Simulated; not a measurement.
# ZnLu, PBEsol with spin-orbit coupling: a self-consistent calculation at fixed positions

Program: an electronic-structure code (development build), plane waves with its own PAW datasets. The cell is a known structure type with other elements put in, at an estimated volume. It was generated, and needn't be a real material.

## Input

Lengths are in Å, energies in eV and positions fractional. Keys for the starting density, mixing and convergence are left out.

```yaml
crystal:
  lattice:
    - [3.547708, 0.0, 0.0]
    - [0.0, 3.547708, 0.0]
    - [0.0, 0.0, 3.547708]
  atoms:
    - { symbol: Zn, position: [0.5, 0.5, 0.5] }
    - { symbol: Lu, position: [0.0, 0.0, 0.0] }
kpoints:
  mp_grid: { grid: [5, 5, 5], shift: [0.0, 0.0, 0.0] }
magnetization:
  noncollinear: true
  spin_orbit: true
scf:
  occupations: { method: methfessel_paxton, width: 0.0528 }
hamiltonian:
  pseudopotentials: { kind: paw_fr }
  xc: pbesol
basis:
  ecutwfc: 420
```

## Result

- Free energy: -17909.7684 eV per cell, -8954.8842 eV per atom (its zero depends on the PAW datasets)
- Energy extrapolated to zero smearing: -17909.7684 eV per cell
- Valence electrons: 37
- k-points at the start of the run: 10
- Spin: spinor wavefunctions, with every site's spin moment under 0.01 μB

Electrons near each atom are the smooth valence density's integral over a sphere (radii in Å: Zn 1.40, Lu 1.40). The spheres may overlap, only waves up to 11 Å⁻¹ are summed, and the values aren't ionic charges.

| Atom | Electrons |
|---|---|
| Zn 1 | 11.27 |
| Lu 2 | 22.86 |

Long-wave Fourier components of the smooth valence density, as its integral over the cell times exp(-iG·r), in electrons:

| h k l | d, Å | Re | Im |
|---|---|---|---|
| 0 0 1 | 3.548 | 9.50 | 0.00 |
| 0 1 0 | 3.548 | 9.50 | 0.00 |
| 1 0 0 | 3.548 | 9.50 | 0.00 |
| 0 1 1 | 2.509 | 22.7 | 0.00 |
| 0 1 -1 | 2.509 | 22.7 | 0.00 |
| 1 0 1 | 2.509 | 22.7 | 0.00 |
| 1 0 -1 | 2.509 | 22.7 | 0.00 |
| 1 1 0 | 2.509 | 22.7 | 0.00 |
| 1 -1 0 | 2.509 | 22.7 | 0.00 |
| 1 1 1 | 2.048 | 6.49 | 0.00 |
| 1 1 -1 | 2.048 | 6.49 | 0.00 |
| 1 -1 1 | 2.048 | 6.49 | 0.00 |
| 1 -1 -1 | 2.048 | 6.49 | 0.00 |
| 0 0 2 | 1.774 | 16.7 | 0.00 |

This state isn't known to be the ground state.
